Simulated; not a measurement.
# Gd4Ge3Ti4, PBE: a self-consistent calculation at fixed positions

Program: an electronic-structure code (development build), plane waves with its own PAW datasets. The cell is a crystal's, with a point defect. It was generated, and needn't be a real material.

## Input

Lengths are in Å, energies in eV and positions fractional. Keys for the starting density, mixing and convergence are left out.

```yaml
crystal:
  lattice:
    - [0.045047, 7.748771, -0.046872]
    - [4.070217, 0.022524, -0.009394]
    - [2.041719, -1.881344, -7.499021]
  atoms:
    - { symbol: Gd, position: [0.833526, 0.333713, 0.354058] }
    - { symbol: Gd, position: [0.338614, 0.294186, 0.360626] }
    - { symbol: Gd, position: [0.655044, 0.680099, 0.643981] }
    - { symbol: Gd, position: [0.162835, 0.641776, 0.657039] }
    - { symbol: Ge, position: [0.432188, 0.153499, 0.751712] }
    - { symbol: Ge, position: [0.577284, 0.894609, 0.241831] }
    - { symbol: Ge, position: [0.067833, 0.880275, 0.253689] }
    - { symbol: Ti, position: [0.982806, 0.499538, 0.992726] }
    - { symbol: Ti, position: [0.487272, 0.498791, 0.996523] }
    - { symbol: Ti, position: [0.262701, 0.019321, 0.008855] }
    - { symbol: Ti, position: [0.757836, 0.009838, 0.008078] }
kpoints:
  mp_grid: { grid: [3, 5, 3], shift: [0.0, 0.5, 0.5] }
magnetization:
  spin_polarized: false
scf:
  occupations: { method: fermi_dirac }
  lower_state_search: "off"
hamiltonian:
  pseudopotentials: { kind: paw }
  xc: pbe
basis:
  ecutwfc: 420
```

## Result

- Free energy: -60188.1952 eV per cell, -5471.6541 eV per atom (its zero depends on the PAW datasets)
- Energy extrapolated to zero smearing: -60186.4888 eV per cell
- Valence electrons: 162
- k-points at the start of the run: 23
- Spin: not polarised

Electrons near each atom are the smooth valence density's integral over a sphere (radii in Å: Gd 1.40, Ge 1.40, Ti 1.40). The spheres may overlap, only waves up to 11 Å⁻¹ are summed, and the values aren't ionic charges.

| Atom | Electrons |
|---|---|
| Gd 1 | 15.97 |
| Gd 2 | 15.96 |
| Gd 3 | 15.92 |
| Gd 4 | 15.95 |
| Ge 5 | 13.32 |
| Ge 6 | 13.32 |
| Ge 7 | 13.21 |
| Ti 8 | 10.81 |
| Ti 9 | 10.99 |
| Ti 10 | 10.99 |
| Ti 11 | 10.98 |

Long-wave Fourier components of the smooth valence density, as its integral over the cell times exp(-iG·r), in electrons:

| h k l | d, Å | Re | Im |
|---|---|---|---|
| 1 0 0 | 7.524 | -13.1 | -4.57 |
| 0 0 1 | 7.506 | 5.07 | -12.6 |
| 1 0 -1 | 6.091 | -7.18 | 12.0 |
| 1 0 1 | 4.774 | 7.03 | -10.6 |
| 0 1 1 | 3.933 | 2.01 | -15.0 |
| 0 1 0 | 3.924 | -0.29 | 1.67 |
| 2 0 0 | 3.762 | -1.73 | -4.24 |
| 0 0 2 | 3.753 | -12.2 | -0.26 |
| 2 0 -1 | 3.740 | 3.26 | 8.64 |
| 1 0 -2 | 3.733 | 7.01 | 2.85 |
| 1 1 0 | 3.590 | -14.4 | 6.43 |
| 1 -1 -1 | 3.561 | -5.83 | 2.15 |
| 1 1 1 | 3.415 | -5.05 | -8.06 |
| 1 -1 0 | 3.378 | -2.27 | -10.4 |

This state isn't known to be the ground state.
